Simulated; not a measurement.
# NaLi5Sn4, r2SCAN with spin-orbit coupling: a self-consistent calculation at fixed positions

Program: an electronic-structure code (development build), plane waves with its own PAW datasets. The cell is strained, with displaced atoms. It was generated, and needn't be a real material.

## Input

Lengths are in Å, energies in eV and positions fractional. Keys for the starting density, mixing and convergence are left out.

```yaml
crystal:
  lattice:
    - [4.69873, 0.002229, -0.00164]
    - [-2.347435, 4.116122, -4.8e-05]
    - [-2.352403, 1.369047, 10.795631]
  atoms:
    - { symbol: Na, position: [0.521968, 0.512681, 0.505321] }
    - { symbol: Li, position: [0.602219, 0.355952, 0.783334] }
    - { symbol: Li, position: [0.944204, 0.10095, 0.812735] }
    - { symbol: Sn, position: [0.735415, 0.223893, 0.303563] }
    - { symbol: Sn, position: [0.667275, 0.291342, 0.050291] }
    - { symbol: Li, position: [0.854611, 0.108426, 0.561411] }
    - { symbol: Sn, position: [0.244278, 0.778272, 0.665385] }
    - { symbol: Li, position: [0.088006, 0.961201, 0.187441] }
    - { symbol: Sn, position: [0.326772, 0.717234, 0.93693] }
    - { symbol: Li, position: [0.144303, 0.844938, 0.420925] }
kpoints:
  mp_grid: { grid: [5, 5, 2], shift: [0.0, 0.5, 0.0] }
magnetization:
  noncollinear: true
  spin_orbit: true
scf:
  occupations: { method: fermi_dirac }
hamiltonian:
  pseudopotentials: { kind: paw_fr }
  xc: r2scan
basis:
  ecutwfc: 500
```

## Result

- Free energy: -26629.8142 eV per cell, -2662.9814 eV per atom (its zero depends on the PAW datasets)
- Energy extrapolated to zero smearing: -26629.7631 eV per cell
- Valence electrons: 80
- k-points at the start of the run: 26
- Spin: spinor wavefunctions, with every site's spin moment under 0.01 μB

Electrons near each atom are the smooth valence density's integral over a sphere (radii in Å: Na 1.40, Li 1.40, Sn 1.40). The spheres may overlap, only waves up to 11 Å⁻¹ are summed, and the values aren't ionic charges.

| Atom | Electrons |
|---|---|
| Na 1 | 8.34 |
| Li 2 | 2.67 |
| Li 3 | 2.59 |
| Sn 4 | 12.31 |
| Sn 5 | 12.31 |
| Li 6 | 2.72 |
| Sn 7 | 12.37 |
| Li 8 | 2.57 |
| Sn 9 | 12.28 |
| Li 10 | 2.75 |

Long-wave Fourier components of the smooth valence density, as its integral over the cell times exp(-iG·r), in electrons:

| h k l | d, Å | Re | Im |
|---|---|---|---|
| 0 0 1 | 10.795 | 2.67 | 2.65 |
| 0 0 2 | 5.397 | 7.90 | -0.72 |
| 0 1 0 | 4.085 | -3.21 | -1.29 |
| 1 0 0 | 4.050 | -12.9 | 1.63 |
| 1 -1 -1 | 4.048 | -6.49 | -0.55 |
| 0 1 1 | 3.990 | -20.1 | -5.23 |
| 1 0 -1 | 3.960 | -22.6 | 1.81 |
| 1 -1 0 | 3.955 | -25.3 | -4.25 |
| 0 1 -1 | 3.671 | 19.2 | -1.59 |
| 1 0 1 | 3.644 | 16.0 | -0.05 |
| 1 -1 -2 | 3.644 | 15.0 | 1.11 |
| 0 0 3 | 3.598 | 13.8 | 5.37 |
| 0 1 2 | 3.474 | -10.3 | 3.47 |
| 1 0 -2 | 3.455 | -10.1 | -0.50 |

This state isn't known to be the ground state.
